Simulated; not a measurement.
# Bi2CO5, a composed functional: a self-consistent calculation at fixed positions

Program: an electronic-structure code (development build), plane waves with its own PAW datasets. The cell is a slab in vacuum. It was generated, and needn't be a real material.

## Input

Lengths are in Å, energies in eV and positions fractional. Keys for the starting density, mixing and convergence are left out.

```yaml
crystal:
  lattice:
    - [3.660367, 0.0, 0.0]
    - [0.006804, 3.724816, 0.0]
    - [0.0, 0.0, 22.16310622]
  atoms:
    - { symbol: Bi, position: [0.236342, 0.215089, 0.49793471] }
    - { symbol: Bi, position: [0.752569, 0.726174, 0.38352025] }
    - { symbol: C, position: [0.76066, 0.692227, 0.5904844] }
    - { symbol: O, position: [0.746426, 0.214145, 0.44146377] }
    - { symbol: O, position: [0.227489, 0.738118, 0.4390717] }
    - { symbol: O, position: [0.031732, 0.732092, 0.61647975] }
    - { symbol: O, position: [0.485362, 0.728072, 0.61463692] }
    - { symbol: O, position: [0.742831, 0.712495, 0.53100325] }
kpoints:
  mp_grid: { grid: [5, 5, 1], shift: [0.5, 0.0, 0.0] }
magnetization:
  spin_polarized: false
scf:
  occupations: { method: fermi_dirac }
  lower_state_search: "off"
hamiltonian:
  pseudopotentials: { kind: paw }
  xc: { exchange: r2scan, correlation: pbe }
efield:
  axis: 3
  dipole_correction: true
basis:
  ecutwfc: 500
```

## Result

- Free energy: -27904.2906 eV per cell, -3488.0363 eV per atom (its zero depends on the PAW datasets)
- Energy extrapolated to zero smearing: -27904.2557 eV per cell
- Valence electrons: 64
- k-points at the start of the run: 13
- Spin: not polarised

Electrons near each atom are the smooth valence density's integral over a sphere (radii in Å: Bi 1.40, C 1.06, O 0.95). The spheres may overlap, only waves up to 11 Å⁻¹ are summed, and the values aren't ionic charges.

| Atom | Electrons |
|---|---|
| Bi 1 | 12.67 |
| Bi 2 | 12.77 |
| C 3 | 7.10 |
| O 4 | 5.80 |
| O 5 | 5.80 |
| O 6 | 6.16 |
| O 7 | 6.20 |
| O 8 | 5.98 |

Long-wave Fourier components of the smooth valence density, as its integral over the cell times exp(-iG·r), in electrons:

| h k l | d, Å | Re | Im |
|---|---|---|---|
| 0 0 1 | 22.163 | -54.9 | -3.16 |
| 0 0 2 | 11.082 | 32.5 | 5.07 |
| 0 0 3 | 7.388 | -8.02 | -5.56 |
| 0 0 4 | 5.541 | -7.84 | 5.40 |
| 0 0 5 | 4.433 | 10.6 | -5.21 |
| 0 1 0 | 3.725 | -1.90 | 17.4 |
| 0 0 6 | 3.694 | -3.43 | 4.75 |
| 0 1 1 | 3.673 | -1.43 | -12.8 |
| 0 1 -1 | 3.673 | 3.67 | -11.0 |
| 1 0 0 | 3.660 | 1.38 | 6.16 |
| 1 0 1 | 3.611 | 3.49 | -3.94 |
| 1 0 -1 | 3.611 | -5.99 | -3.33 |
| 0 1 2 | 3.531 | 5.36 | 0.19 |
| 0 1 -2 | 3.531 | -3.76 | -2.97 |

This state isn't known to be the ground state.
